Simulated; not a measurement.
# FeHo6Rb2, a composed functional: a self-consistent calculation at fixed positions

Program: an electronic-structure code (development build), plane waves with its own PAW datasets. The cell is a known structure type with other elements put in, then strained and with its atoms displaced. It was generated, and needn't be a real material.

## Input

Lengths are in Å, energies in eV and positions fractional. Keys for the starting density, mixing and convergence are left out.

```yaml
crystal:
  lattice:
    - [8.659628, 0.111837, -0.044794]
    - [-4.23296, 7.555739, 0.192919]
    - [-0.022689, 0.099733, 4.250607]
  atoms:
    - { symbol: Fe, position: [0.996733, 0.013344, 0.514159] }
    - { symbol: Ho, position: [0.217621, 0.995136, 0.005316] }
    - { symbol: Ho, position: [0.76564, 0.777821, 0.996552] }
    - { symbol: Ho, position: [0.000701, 0.243295, 0.99911] }
    - { symbol: Ho, position: [0.603027, 0.991557, 0.518876] }
    - { symbol: Ho, position: [0.400266, 0.401545, 0.50037] }
    - { symbol: Ho, position: [0.999962, 0.600285, 0.515625] }
    - { symbol: Rb, position: [0.328949, 0.661316, 0.017671] }
    - { symbol: Rb, position: [0.663152, 0.326701, 0.991054] }
kpoints:
  mp_grid: { grid: [3, 3, 4], shift: [0.5, 0.5, 0.5] }
magnetization:
  spin_polarized: false
scf:
  occupations: { method: fermi_dirac, width: 0.0195 }
  lower_state_search: "off"
hamiltonian:
  pseudopotentials: { kind: paw }
  xc: { exchange: { slater: 0.88, rpbe: 0.12 }, correlation: lda }
basis:
  ecutwfc: 420
```

## Result

- Free energy: -77608.5895 eV per cell, -8623.1766 eV per atom (its zero depends on the PAW datasets)
- Energy extrapolated to zero smearing: -77608.3650 eV per cell
- Valence electrons: 160
- k-points at the start of the run: 18
- Spin: not polarised

Electrons near each atom are the smooth valence density's integral over a sphere (radii in Å: Fe 1.40, Ho 1.40, Rb 1.40). The spheres may overlap, only waves up to 11 Å⁻¹ are summed, and the values aren't ionic charges.

| Atom | Electrons |
|---|---|
| Fe 1 | 15.45 |
| Ho 2 | 18.98 |
| Ho 3 | 18.99 |
| Ho 4 | 19.01 |
| Ho 5 | 18.96 |
| Ho 6 | 18.96 |
| Ho 7 | 18.96 |
| Rb 8 | 7.60 |
| Rb 9 | 7.58 |

Long-wave Fourier components of the smooth valence density, as its integral over the cell times exp(-iG·r), in electrons:

| h k l | d, Å | Re | Im |
|---|---|---|---|
| 1 0 0 | 7.609 | 20.9 | 0.67 |
| 0 1 0 | 7.604 | 18.9 | -0.04 |
| 1 -1 0 | 7.441 | 19.7 | 4.65 |
| 1 1 0 | 4.425 | -8.04 | 6.44 |
| 2 -1 0 | 4.329 | -12.1 | -6.88 |
| 1 -2 0 | 4.326 | -5.54 | 7.55 |
| 0 0 1 | 4.247 | -1.72 | 4.39 |
| 2 0 0 | 3.804 | 18.3 | -3.20 |
| 0 2 0 | 3.802 | 18.1 | 3.98 |
| 0 1 1 | 3.783 | 10.3 | 1.63 |
| 1 -1 -1 | 3.741 | 9.85 | 0.21 |
| 1 0 1 | 3.729 | 8.87 | 0.94 |
| 2 -2 0 | 3.720 | 15.6 | 1.08 |
| 1 0 -1 | 3.688 | 14.2 | -1.68 |

This state isn't known to be the ground state.
